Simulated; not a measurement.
# CH4, RPBE: a self-consistent calculation at fixed positions

Program: an electronic-structure code (development build), plane waves with its own PAW datasets. The system is an isolated atom, molecule or cluster in a periodic box.

## Input

Lengths are in Å, energies in eV and positions fractional. Keys for the starting density, mixing and convergence are left out.

```yaml
crystal:
  lattice:
    - [13.439463, 0.0, 0.0]
    - [0.0, 13.394443, 0.0]
    - [0.0, 0.0, 13.530771]
  atoms:
    - { symbol: C, position: [0.511866303, 0.471064654, 0.494623929] }
    - { symbol: H, position: [0.529516884, 0.44724372, 0.56507198] }
    - { symbol: H, position: [0.523272293, 0.560645289, 0.49150656] }
    - { symbol: H, position: [0.562117071, 0.439354711, 0.43492802] }
    - { symbol: H, position: [0.437882929, 0.459604799, 0.467001804] }
kpoints:
  mp_grid: { grid: [1, 1, 1], shift: [0.0, 0.0, 0.0] }
magnetization:
  spin_polarized: false
scf:
  occupations: { method: fermi_dirac, width: 0.0631 }
  lower_state_search: "off"
hamiltonian:
  pseudopotentials: { kind: paw }
  xc: rpbe
basis:
  ecutwfc: 420
```

## Result

- Free energy: -317.3198 eV per cell, -63.4640 eV per atom (its zero depends on the PAW datasets)
- Energy extrapolated to zero smearing: -317.3198 eV per cell
- Valence electrons: 8
- k-points at the start of the run: 1
- Spin: not polarised

Electrons near each atom are the smooth valence density's integral over a sphere (radii in Å: C 1.06, H 0.66). The spheres may overlap, only waves up to 11 Å⁻¹ are summed, and the values aren't ionic charges.

| Atom | Electrons |
|---|---|
| C 1 | 4.51 |
| H 2 | 0.95 |
| H 3 | 0.75 |
| H 4 | 0.82 |
| H 5 | 0.90 |

Long-wave Fourier components of the smooth valence density, as its integral over the cell times exp(-iG·r), in electrons:

| h k l | d, Å | Re | Im |
|---|---|---|---|
| 0 0 1 | 13.531 | -7.63 | -0.38 |
| 1 0 0 | 13.440 | -7.62 | 0.61 |
| 0 1 0 | 13.394 | -7.52 | -1.26 |
| 1 0 1 | 9.535 | 7.30 | -0.23 |
| 1 0 -1 | 9.535 | 7.25 | -0.91 |
| 0 1 1 | 9.519 | 7.11 | 1.53 |
| 0 1 -1 | 9.519 | 7.25 | 0.82 |
| 1 1 0 | 9.487 | 7.26 | 0.62 |
| 1 -1 0 | 9.487 | 7.07 | -1.75 |
| 1 1 1 | 7.768 | -6.89 | -0.92 |
| 1 1 -1 | 7.768 | -6.97 | -0.26 |
| 1 -1 1 | 7.768 | -6.84 | 1.32 |
| 1 -1 -1 | 7.768 | -6.68 | 1.93 |
| 0 0 2 | 6.765 | 6.63 | 0.70 |

This state isn't known to be the ground state.
